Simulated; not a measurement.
# O2Cs2Cu2, r2SCAN with spin-orbit coupling: a self-consistent calculation at fixed positions

Program: an electronic-structure code (development build), plane waves with its own PAW datasets. The cell is strained, with displaced atoms. It was generated, and needn't be a real material.

## Input

Lengths are in Å, energies in eV and positions fractional. Keys for the starting density, mixing and convergence are left out.

```yaml
crystal:
  lattice:
    - [-4.841761, 0.135489, -0.146627]
    - [0.170065, -0.015521, 5.990165]
    - [-0.051336, 4.85384, 2.981614]
  atoms:
    - { symbol: O, position: [0.741599, 0.105587, 0.703688] }
    - { symbol: O, position: [0.209434, 0.856825, 0.308252] }
    - { symbol: Cs, position: [0.731845, 0.662187, 0.637205] }
    - { symbol: Cs, position: [0.263506, 0.338882, 0.353513] }
    - { symbol: Cu, position: [0.99412, 0.012645, 0.004217], spin: 1, spin_axis: [-0.00901, 0.85204, 0.52339] }
    - { symbol: Cu, position: [0.517392, 0.95675, 0.02368], spin: 1, spin_axis: [-0.00901, 0.85204, 0.52339] }
kpoints:
  mp_grid: { grid: [4, 4, 4], shift: [0.0, 0.5, 0.5] }
magnetization:
  noncollinear: true
  spin_orbit: true
scf:
  occupations: { method: cold, width: 0.0518 }
hamiltonian:
  pseudopotentials: { kind: paw_fr }
  xc: r2scan
basis:
  ecutwfc: 500
```

## Result

- Free energy: -25742.7987 eV per cell, -4290.4665 eV per atom (its zero depends on the PAW datasets)
- Energy extrapolated to zero smearing: -25742.7987 eV per cell
- Valence electrons: 68
- k-points at the start of the run: 64
- Spin: spinor wavefunctions, with every site's spin moment under 0.01 μB

Electrons near each atom are the smooth valence density's integral over a sphere (radii in Å: O 0.95, Cs 1.40, Cu 1.40). The spheres may overlap, only waves up to 11 Å⁻¹ are summed, and the values aren't ionic charges.

| Atom | Electrons |
|---|---|
| O 1 | 5.63 |
| O 2 | 5.63 |
| Cs 3 | 6.72 |
| Cs 4 | 6.71 |
| Cu 5 | 18.94 |
| Cu 6 | 18.93 |

Long-wave Fourier components of the smooth valence density, as the integral over the cell of the density times exp(-iG·r), in electrons:

| h k l | d, Å | Re | Im |
|---|---|---|---|
| 0 1 0 | 5.100 | 35.3 | 4.21 |
| 0 1 1 | 5.087 | 35.0 | 0.56 |
| 0 0 1 | 4.856 | 22.9 | -3.04 |
| 1 0 0 | 4.830 | 0.05 | 2.66 |
| 1 -1 0 | 3.654 | 2.16 | 7.58 |
| 1 -1 -1 | 3.539 | 2.35 | 6.59 |
| 1 0 1 | 3.524 | -14.8 | 2.76 |
| 1 1 1 | 3.467 | -0.64 | -2.89 |
| 1 1 0 | 3.376 | 1.57 | -1.17 |
| 1 0 -1 | 3.333 | 14.7 | 1.99 |
| 0 2 1 | 2.991 | 41.7 | 4.71 |
| 0 1 -1 | 2.850 | 24.7 | 3.70 |
| 0 1 2 | 2.844 | 24.6 | -2.37 |
| 1 -2 -1 | 2.612 | 5.26 | 9.39 |

This state isn't known to be the ground state.
